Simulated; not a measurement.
# Fe4C4O12, PBE +U: a self-consistent calculation at fixed positions

Program: an electronic-structure code (development build), plane waves with its own PAW datasets. The cell matches entry 9016082 of the Crystallography Open Database, at 1.042 times its volume per atom.

## Input

Lengths are in Å, energies in eV and positions fractional. Keys for the starting density, mixing and convergence are left out.

```yaml
crystal:
  lattice:
    - [0.0, 2.72149873, 10.21824097]
    - [4.71377188, 0.0, 0.0]
    - [0.0, -2.72149873, 5.10912049]
  atoms:
    - { symbol: Fe, position: [0.0, 0.0, 0.0], spin: 4.0 }
    - { symbol: Fe, position: [0.5, 0.5, 0.0], spin: 4.0 }
    - { symbol: Fe, position: [0.0, 0.5, 0.5], spin: -4.0 }
    - { symbol: Fe, position: [0.5, 0.0, 0.5], spin: -4.0 }
    - { symbol: C, position: [0.25, 0.0, 0.25], spin: 0.0 }
    - { symbol: C, position: [0.75, 0.5, 0.25], spin: 0.0 }
    - { symbol: C, position: [0.25, 0.5, 0.75], spin: 0.0 }
    - { symbol: C, position: [0.75, 0.0, 0.75], spin: 0.0 }
    - { symbol: O, position: [0.25, 0.275, 0.25], spin: 0.0 }
    - { symbol: O, position: [0.75, 0.775, 0.25], spin: 0.0 }
    - { symbol: O, position: [0.3875, 0.8625, 0.975], spin: 0.0 }
    - { symbol: O, position: [0.8875, 0.3625, 0.975], spin: 0.0 }
    - { symbol: O, position: [0.1125, 0.8625, 0.525], spin: 0.0 }
    - { symbol: O, position: [0.6125, 0.3625, 0.525], spin: 0.0 }
    - { symbol: O, position: [0.25, 0.225, 0.75], spin: 0.0 }
    - { symbol: O, position: [0.75, 0.725, 0.75], spin: 0.0 }
    - { symbol: O, position: [0.1125, 0.6375, 0.025], spin: 0.0 }
    - { symbol: O, position: [0.6125, 0.1375, 0.025], spin: 0.0 }
    - { symbol: O, position: [0.3875, 0.6375, 0.475], spin: 0.0 }
    - { symbol: O, position: [0.8875, 0.1375, 0.475], spin: 0.0 }
kpoints:
  mp_grid: { grid: [3, 4, 5], shift: [0.0, 0.5, 0.5] }
magnetization:
  spin_polarized: true
scf:
  occupations: { method: fermi_dirac }
hamiltonian:
  pseudopotentials: { kind: paw }
  xc: pbe
  hubbard:
    projectors: all-electron-ortho-atomic
    sites: [{ species: Fe, l: d, u: 4.85, j: 0.65 }]
basis:
  ecutwfc: 420
```

## Result

- Free energy: -25726.1090 eV per cell, -1286.3055 eV per atom (its zero depends on the PAW datasets)
- Energy extrapolated to zero smearing: -25726.1090 eV per cell
- Valence electrons: 152
- k-points at the start of the run: 30 (the crystal's symmetry wasn't imposed)
- Spin: collinear
- Total spin moment of the cell: about 0.0 μB

Electrons near each atom are the smooth valence density's integral over a sphere (radii in Å: Fe 1.40, C 1.06, O 0.95). The spheres may overlap, only waves up to 11 Å⁻¹ are summed, and the values aren't ionic charges. The spin moments are the program's own, from other spheres that don't overlap.

| Atom | Electrons | Spin moment, μB |
|---|---|---|
| Fe 1 | 15.25 | 3.48 |
| Fe 2 | 15.26 | 3.48 |
| Fe 3 | 15.25 | -3.48 |
| Fe 4 | 15.26 | -3.48 |
| C 5 | 5.85 | 0.00 |
| C 6 | 5.85 | 0.00 |
| C 7 | 5.85 | 0.00 |
| C 8 | 5.85 | 0.00 |
| O 9 | 5.97 | 0.00 |
| O 10 | 5.97 | 0.00 |
| O 11 | 5.97 | 0.00 |
| O 12 | 5.97 | 0.00 |
| O 13 | 5.97 | 0.00 |
| O 14 | 5.97 | 0.00 |
| O 15 | 5.97 | 0.00 |
| O 16 | 5.97 | 0.00 |
| O 17 | 5.97 | 0.00 |
| O 18 | 5.97 | 0.00 |
| O 19 | 5.97 | 0.00 |
| O 20 | 5.97 | 0.00 |

Long-wave Fourier components of the smooth valence density, as its integral over the cell times exp(-iG·r), in electrons:

| h k l | d, Å | Re | Im |
|---|---|---|---|
| 2 0 0 | 3.603 | 26.3 | 0.00 |
| 1 1 1 | 3.603 | 26.2 | 0.00 |
| 1 -1 1 | 3.603 | 26.2 | 0.00 |
| 2 1 1 | 3.465 | -0.03 | 0.00 |
| 2 -1 1 | 3.465 | -0.03 | 0.00 |
| 0 1 1 | 3.025 | -0.04 | 0.00 |
| 0 1 -1 | 3.025 | -0.04 | 0.00 |
| 3 0 2 | 2.870 | -0.11 | 0.00 |
| 2 1 0 | 2.862 | -0.09 | 0.00 |
| 2 -1 0 | 2.862 | 0.09 | 0.00 |
| 2 0 2 | 2.794 | 62.3 | 0.00 |
| 3 1 1 | 2.794 | 62.5 | 0.00 |
| 3 -1 1 | 2.794 | 62.5 | 0.00 |
| 4 0 2 | 2.555 | -13.1 | 0.00 |

This state isn't known to be the ground state.
